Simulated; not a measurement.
# O6TiZrB2, PBE: a self-consistent calculation at fixed positions

Program: an electronic-structure code (development build), plane waves with its own PAW datasets. The cell is a crystal's, with a point defect. It was generated, and needn't be a real material.

## Input

Lengths are in Å, energies in eV and positions fractional. Keys for the starting density, mixing and convergence are left out.

```yaml
crystal:
  lattice:
    - [2.437229, 4.14231, -0.02058]
    - [-2.28112, 4.05218, -0.040259]
    - [-0.031047, -2.768955, 5.202376]
  atoms:
    - { symbol: O, position: [0.947729, 0.234529, 0.738634] }
    - { symbol: O, position: [0.525991, 0.972964, 0.752028] }
    - { symbol: O, position: [0.251348, 0.568454, 0.742331] }
    - { symbol: O, position: [0.025508, 0.793389, 0.272536] }
    - { symbol: O, position: [0.470788, 0.052558, 0.259776] }
    - { symbol: O, position: [0.750376, 0.427783, 0.22734] }
    - { symbol: Ti, position: [0.00324, 0.002375, 0.999032] }
    - { symbol: Zr, position: [0.503933, 0.486794, 0.508567] }
    - { symbol: B, position: [0.242332, 0.277027, 0.757248] }
    - { symbol: B, position: [0.756678, 0.74349, 0.256709] }
kpoints:
  mp_grid: { grid: [5, 5, 4], shift: [0.5, 0.5, 0.0] }
magnetization:
  spin_polarized: false
scf:
  occupations: { method: fermi_dirac }
  lower_state_search: "off"
hamiltonian:
  pseudopotentials: { kind: paw }
  xc: pbe
basis:
  ecutwfc: 420
```

## Result

- Free energy: -10409.7985 eV per cell, -1040.9799 eV per atom (its zero depends on the PAW datasets)
- Energy extrapolated to zero smearing: -10409.6617 eV per cell
- Valence electrons: 66
- k-points at the start of the run: 51
- Spin: not polarised

Electrons near each atom are the smooth valence density's integral over a sphere (radii in Å: O 0.95, Ti 1.40, Zr 1.40, B 1.15). The spheres may overlap, only waves up to 11 Å⁻¹ are summed, and the values aren't ionic charges.

| Atom | Electrons |
|---|---|
| O 1 | 5.87 |
| O 2 | 5.90 |
| O 3 | 5.93 |
| O 4 | 5.90 |
| O 5 | 5.94 |
| O 6 | 5.88 |
| Ti 7 | 11.22 |
| Zr 8 | 10.50 |
| B 9 | 4.75 |
| B 10 | 5.03 |

Long-wave Fourier components of the smooth valence density, as its integral over the cell times exp(-iG·r), in electrons:

| h k l | d, Å | Re | Im |
|---|---|---|---|
| 0 0 1 | 5.181 | -0.10 | 0.61 |
| 1 0 0 | 4.015 | 1.01 | 0.77 |
| 1 1 -1 | 3.974 | 0.43 | -2.34 |
| 0 1 0 | 3.879 | 3.33 | -1.80 |
| 1 0 -1 | 3.665 | 5.82 | 1.17 |
| 1 1 0 | 3.601 | 10.8 | 1.03 |
| 0 1 -1 | 3.593 | 8.34 | 0.93 |
| 1 1 -2 | 2.840 | 18.5 | 1.10 |
| 1 0 1 | 2.839 | 19.0 | 0.03 |
| 0 1 1 | 2.774 | 16.0 | -1.26 |
| 0 0 2 | 2.591 | -14.4 | -0.67 |
| 1 0 -2 | 2.489 | 0.75 | -1.03 |
| 0 1 -2 | 2.477 | 1.62 | -2.36 |
| 1 1 1 | 2.458 | 2.14 | -1.22 |

This state isn't known to be the ground state.
